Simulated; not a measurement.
# Hg4O6, r2SCAN: a self-consistent calculation at fixed positions

Program: an electronic-structure code (development build), plane waves with its own PAW datasets. The cell is a known structure type with other elements put in, then strained and with its atoms displaced. It was generated, and needn't be a real material.

## Input

Lengths are in Å, energies in eV and positions fractional. Keys for the starting density, mixing and convergence are left out.

```yaml
crystal:
  lattice:
    - [4.996959, -0.036921, 0.033519]
    - [-0.036921, 5.106457, 0.019391]
    - [0.033519, 0.019391, 5.176338]
  atoms:
    - { symbol: Hg, position: [0.56633, 0.489851, 0.462253] }
    - { symbol: Hg, position: [0.428645, 0.005664, 0.025692] }
    - { symbol: Hg, position: [0.030484, 0.981095, 0.477998] }
    - { symbol: Hg, position: [0.94979, 0.513656, 0.000936] }
    - { symbol: O, position: [0.215656, 0.780241, 0.781068] }
    - { symbol: O, position: [0.295012, 0.757712, 0.239015] }
    - { symbol: O, position: [0.781637, 0.28171, 0.739748] }
    - { symbol: O, position: [0.24066, 0.213675, 0.731048] }
    - { symbol: O, position: [0.71421, 0.293509, 0.291016] }
    - { symbol: O, position: [0.730196, 0.777152, 0.223459] }
kpoints:
  mp_grid: { grid: [4, 4, 4], shift: [0.0, 0.5, 0.0] }
magnetization:
  spin_polarized: false
scf:
  occupations: { method: gaussian, width: 0.0211 }
  lower_state_search: "off"
hamiltonian:
  pseudopotentials: { kind: paw }
  xc: r2scan
basis:
  ecutwfc: 500
```

## Result

- Free energy: -58695.5174 eV per cell, -5869.5517 eV per atom (its zero depends on the PAW datasets)
- Energy extrapolated to zero smearing: -58695.5162 eV per cell
- Valence electrons: 116
- k-points at the start of the run: 32
- Spin: not polarised

Electrons near each atom are the smooth valence density's integral over a sphere (radii in Å: Hg 1.40, O 0.95). The spheres may overlap, only waves up to 11 Å⁻¹ are summed, and the values aren't ionic charges.

| Atom | Electrons |
|---|---|
| Hg 1 | 20.02 |
| Hg 2 | 19.24 |
| Hg 3 | 18.77 |
| Hg 4 | 18.85 |
| O 5 | 5.63 |
| O 6 | 5.81 |
| O 7 | 5.62 |
| O 8 | 5.59 |
| O 9 | 6.27 |
| O 10 | 5.70 |

Long-wave Fourier components of the smooth valence density, as its integral over the cell times exp(-iG·r), in electrons:

| h k l | d, Å | Re | Im |
|---|---|---|---|
| 0 0 1 | 5.176 | 0.43 | -8.79 |
| 0 1 0 | 5.106 | 0.94 | 1.98 |
| 1 0 0 | 4.996 | 1.24 | 1.51 |
| 0 1 1 | 3.649 | 10.1 | 4.47 |
| 0 1 -1 | 3.621 | -9.91 | 3.72 |
| 1 0 1 | 3.619 | 9.36 | 2.48 |
| 1 -1 0 | 3.598 | -8.57 | -25.4 |
| 1 0 -1 | 3.571 | -9.66 | -14.1 |
| 1 1 0 | 3.545 | 9.87 | -19.2 |
| 1 -1 1 | 2.960 | -44.0 | -3.28 |
| 1 -1 -1 | 2.948 | -43.6 | 1.83 |
| 1 1 1 | 2.945 | -47.3 | -4.76 |
| 1 1 -1 | 2.905 | -45.6 | 0.03 |
| 0 0 2 | 2.588 | 18.6 | 4.55 |

This state isn't known to be the ground state.
